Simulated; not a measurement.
# P8Pa6, a composed functional: a self-consistent calculation at fixed positions

Program: an electronic-structure code (development build), plane waves with its own PAW datasets. The cell matches entry 1539336 of the Crystallography Open Database, at 0.984 times its volume per atom.

## Input

Lengths are in Å, energies in eV and positions fractional. Keys for the starting density, mixing and convergence are left out.

```yaml
crystal:
  lattice:
    - [-4.099225, 4.099225, 4.099225]
    - [4.099225, -4.099225, 4.099225]
    - [4.099225, 4.099225, -4.099225]
  atoms:
    - { symbol: P, position: [0.166, 0.166, 0.166] }
    - { symbol: P, position: [0.834, 0.5, 0.0] }
    - { symbol: P, position: [0.5, 0.0, 0.334] }
    - { symbol: P, position: [0.0, 0.834, 0.5] }
    - { symbol: P, position: [0.334, 0.5, 0.0] }
    - { symbol: P, position: [0.666, 0.666, 0.666] }
    - { symbol: P, position: [0.0, 0.334, 0.5] }
    - { symbol: P, position: [0.5, 0.0, 0.834] }
    - { symbol: Pa, position: [0.25, 0.625, 0.375] }
    - { symbol: Pa, position: [0.375, 0.25, 0.625] }
    - { symbol: Pa, position: [0.75, 0.875, 0.125] }
    - { symbol: Pa, position: [0.125, 0.75, 0.875] }
    - { symbol: Pa, position: [0.625, 0.375, 0.25] }
    - { symbol: Pa, position: [0.875, 0.125, 0.75] }
kpoints:
  mp_grid: { grid: [3, 3, 3], shift: [0.0, 0.0, 0.0] }
magnetization:
  spin_polarized: false
scf:
  occupations: { method: methfessel_paxton, width: 0.0458 }
  lower_state_search: "off"
hamiltonian:
  pseudopotentials: { kind: paw }
  xc: { exchange: pbe, correlation: lda }
basis:
  ecutwfc: 420
```

## Result

- Free energy: -88713.7894 eV per cell, -6336.6992 eV per atom (its zero depends on the PAW datasets)
- Energy extrapolated to zero smearing: -88713.7873 eV per cell
- Valence electrons: 118
- k-points at the start of the run: 4
- Spin: not polarised

Electrons near each atom are the smooth valence density's integral over a sphere (radii in Å: P 1.39, Pa 1.40). The spheres may overlap, only waves up to 11 Å⁻¹ are summed, and the values aren't ionic charges.

| Atom | Electrons |
|---|---|
| P 1 | 4.89 |
| P 2 | 4.89 |
| P 3 | 4.89 |
| P 4 | 4.89 |
| P 5 | 4.89 |
| P 6 | 4.89 |
| P 7 | 4.89 |
| P 8 | 4.89 |
| Pa 9 | 9.82 |
| Pa 10 | 9.82 |
| Pa 11 | 9.82 |
| Pa 12 | 9.82 |
| Pa 13 | 9.82 |
| Pa 14 | 9.82 |

Long-wave Fourier components of the smooth valence density, as the integral over the cell of the density times exp(-iG·r), in electrons:

| h k l | d, Å | Re | Im |
|---|---|---|---|
| 0 1 1 | 3.347 | 4.39 | 11.9 |
| 0 1 -2 | 3.347 | 4.39 | 11.9 |
| 0 2 -1 | 3.347 | -4.39 | 11.9 |
| 1 0 1 | 3.347 | 4.39 | 11.9 |
| 1 0 -2 | 3.347 | -4.39 | -11.9 |
| 1 1 0 | 3.347 | 4.39 | 11.9 |
| 1 1 -2 | 3.347 | -4.39 | -11.9 |
| 1 -2 0 | 3.347 | 4.39 | 11.9 |
| 1 -2 1 | 3.347 | -4.39 | -11.9 |
| 2 0 -1 | 3.347 | 4.39 | -11.9 |
| 2 -1 0 | 3.347 | -4.39 | 11.9 |
| 2 -1 -1 | 3.347 | -4.39 | 11.9 |
| 0 0 2 | 2.899 | -5.21 | 0.00 |
| 0 2 0 | 2.899 | -5.21 | 0.00 |

This state isn't known to be the ground state.
